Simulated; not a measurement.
# MnSe2C2S2, LDA with spin-orbit coupling: a self-consistent calculation at fixed positions

Program: an electronic-structure code (development build), plane waves with its own PAW datasets. The cell is a known structure type with other elements put in, then strained and with its atoms displaced. It was generated, and needn't be a real material.

## Input

Lengths are in Å, energies in eV and positions fractional. Keys for the starting density, mixing and convergence are left out.

```yaml
crystal:
  lattice:
    - [-0.090661, 4.313741, -0.01247]
    - [6.136979, -2.283403, -0.147592]
    - [2.020307, -0.019172, -6.514889]
  atoms:
    - { symbol: Mn, position: [0.976555, 0.004014, 0.016762], spin: 4.5, spin_axis: [0.29619, -0.00281, -0.95512] }
    - { symbol: Se, position: [0.833237, 0.717163, 0.81489] }
    - { symbol: Se, position: [0.157443, 0.284409, 0.14268] }
    - { symbol: C, position: [0.765529, 0.483788, 0.776242] }
    - { symbol: C, position: [0.246814, 0.510893, 0.240894] }
    - { symbol: S, position: [0.591342, 0.249779, 0.709163] }
    - { symbol: S, position: [0.371334, 0.747496, 0.25187] }
kpoints:
  mp_grid: { grid: [5, 3, 3], shift: [0.5, 0.5, 0.0] }
magnetization:
  noncollinear: true
  spin_orbit: true
scf:
  occupations: { method: fermi_dirac, width: 0.0262 }
hamiltonian:
  pseudopotentials: { kind: paw_fr }
  xc: lda
basis:
  ecutwfc: 420
```

## Result

- Free energy: -16824.7041 eV per cell, -2403.5292 eV per atom (its zero depends on the PAW datasets)
- Energy extrapolated to zero smearing: -16824.7004 eV per cell
- Valence electrons: 67
- k-points at the start of the run: 45
- Spin: spinor wavefunctions
- Total spin moment of the cell: about (-0.1, 0.2, -3.0) μB

Electrons near each atom are the smooth valence density's integral over a sphere (radii in Å: Mn 1.40, Se 1.40, C 1.06, S 1.32). The spheres may overlap, only waves up to 11 Å⁻¹ are summed, and the values aren't ionic charges. The spin moments are the program's own, under a smooth weight round each atom that overlaps its neighbours', so an atom can show some of a neighbour's spin and they needn't add up to the total.

| Atom | Electrons | Spin moment (x, y, z), μB |
|---|---|---|
| Mn 1 | 14.30 | -0.09, 0.16, -3.12 |
| Se 2 | 15.70 | 0.00, 0.00, 0.01 |
| Se 3 | 15.58 | 0.00, 0.00, -0.07 |
| C 4 | 4.40 | 0.00, 0.00, 0.09 |
| C 5 | 4.37 | 0.01, -0.01, 0.18 |
| S 6 | 5.52 | 0.00, 0.00, 0.00 |
| S 7 | 5.95 | 0.01, 0.00, 0.08 |

Long-wave Fourier components of the smooth valence density, as its integral over the cell times exp(-iG·r), in electrons:

| h k l | d, Å | Re | Im |
|---|---|---|---|
| 0 0 1 | 6.462 | 27.8 | 0.25 |
| 0 1 0 | 5.769 | 0.46 | -0.53 |
| 0 1 1 | 5.212 | -4.29 | -3.90 |
| 1 -1 0 | 4.095 | 24.6 | 2.31 |
| 1 0 0 | 3.984 | 19.7 | 1.40 |
| 0 1 -1 | 3.748 | 21.4 | -0.84 |
| 1 -1 -1 | 3.639 | -4.28 | 3.76 |
| 1 0 1 | 3.584 | -8.14 | -1.70 |
| 0 1 2 | 3.306 | -2.80 | -7.97 |
| 1 -1 1 | 3.303 | 42.5 | 5.04 |
| 0 0 2 | 3.231 | -9.66 | -5.90 |
| 1 0 -1 | 3.226 | 42.0 | 0.40 |
| 0 2 1 | 3.018 | 8.00 | -1.96 |
| 1 -2 -1 | 2.948 | -8.69 | 5.06 |

This state isn't known to be the ground state.
